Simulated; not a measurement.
# I2Cs2O2, PBE: a self-consistent calculation at fixed positions

Program: an electronic-structure code (development build), plane waves with its own PAW datasets. The cell is a known structure type with other elements put in, at an estimated volume. It was generated, and needn't be a real material.

## Input

Lengths are in Å, energies in eV and positions fractional. Keys for the starting density, mixing and convergence are left out.

```yaml
crystal:
  lattice:
    - [4.271334, 0.0, 0.0]
    - [0.0, 4.271334, 0.0]
    - [0.0, 0.0, 9.801385]
  atoms:
    - { symbol: I, position: [0.25, 0.25, 0.649] }
    - { symbol: I, position: [0.75, 0.75, 0.351] }
    - { symbol: Cs, position: [0.25, 0.25, 0.206] }
    - { symbol: Cs, position: [0.75, 0.75, 0.794] }
    - { symbol: O, position: [0.75, 0.25, 0.0] }
    - { symbol: O, position: [0.25, 0.75, 0.0] }
kpoints:
  mp_grid: { grid: [4, 4, 2], shift: [0.5, 0.5, 0.0] }
magnetization:
  spin_polarized: false
scf:
  occupations: { method: fermi_dirac, width: 0.0343 }
  lower_state_search: "off"
hamiltonian:
  pseudopotentials: { kind: paw }
  xc: pbe
basis:
  ecutwfc: 420
```

## Result

- Free energy: -27495.9902 eV per cell, -4582.6650 eV per atom (its zero depends on the PAW datasets)
- Energy extrapolated to zero smearing: -27495.9662 eV per cell
- Valence electrons: 64
- k-points at the start of the run: 6
- Spin: not polarised

Electrons near each atom are the smooth valence density's integral over a sphere (radii in Å: I 1.40, Cs 1.40, O 0.95). The spheres may overlap, only waves up to 11 Å⁻¹ are summed, and the values aren't ionic charges.

| Atom | Electrons |
|---|---|
| I 1 | 15.06 |
| I 2 | 15.06 |
| Cs 3 | 6.74 |
| Cs 4 | 6.74 |
| O 5 | 5.22 |
| O 6 | 5.22 |

Long-wave Fourier components of the smooth valence density, as its integral over the cell times exp(-iG·r), in electrons:

| h k l | d, Å | Re | Im |
|---|---|---|---|
| 0 0 1 | 9.801 | -2.90 | 0.00 |
| 0 0 2 | 4.901 | -7.04 | 0.00 |
| 0 1 1 | 3.916 | 10.9 | 0.00 |
| 0 1 -1 | 3.916 | -10.9 | 0.00 |
| 1 0 1 | 3.916 | 10.9 | 0.00 |
| 1 0 -1 | 3.916 | -10.9 | 0.00 |
| 0 0 3 | 3.267 | 24.5 | 0.00 |
| 0 1 2 | 3.220 | -24.0 | 0.00 |
| 0 1 -2 | 3.220 | 24.0 | 0.00 |
| 1 0 2 | 3.220 | -24.0 | 0.00 |
| 1 0 -2 | 3.220 | 24.0 | 0.00 |
| 1 1 0 | 3.020 | -17.6 | 0.00 |
| 1 -1 0 | 3.020 | 17.6 | 0.00 |
| 1 1 1 | 2.886 | 18.5 | 0.00 |

This state isn't known to be the ground state.
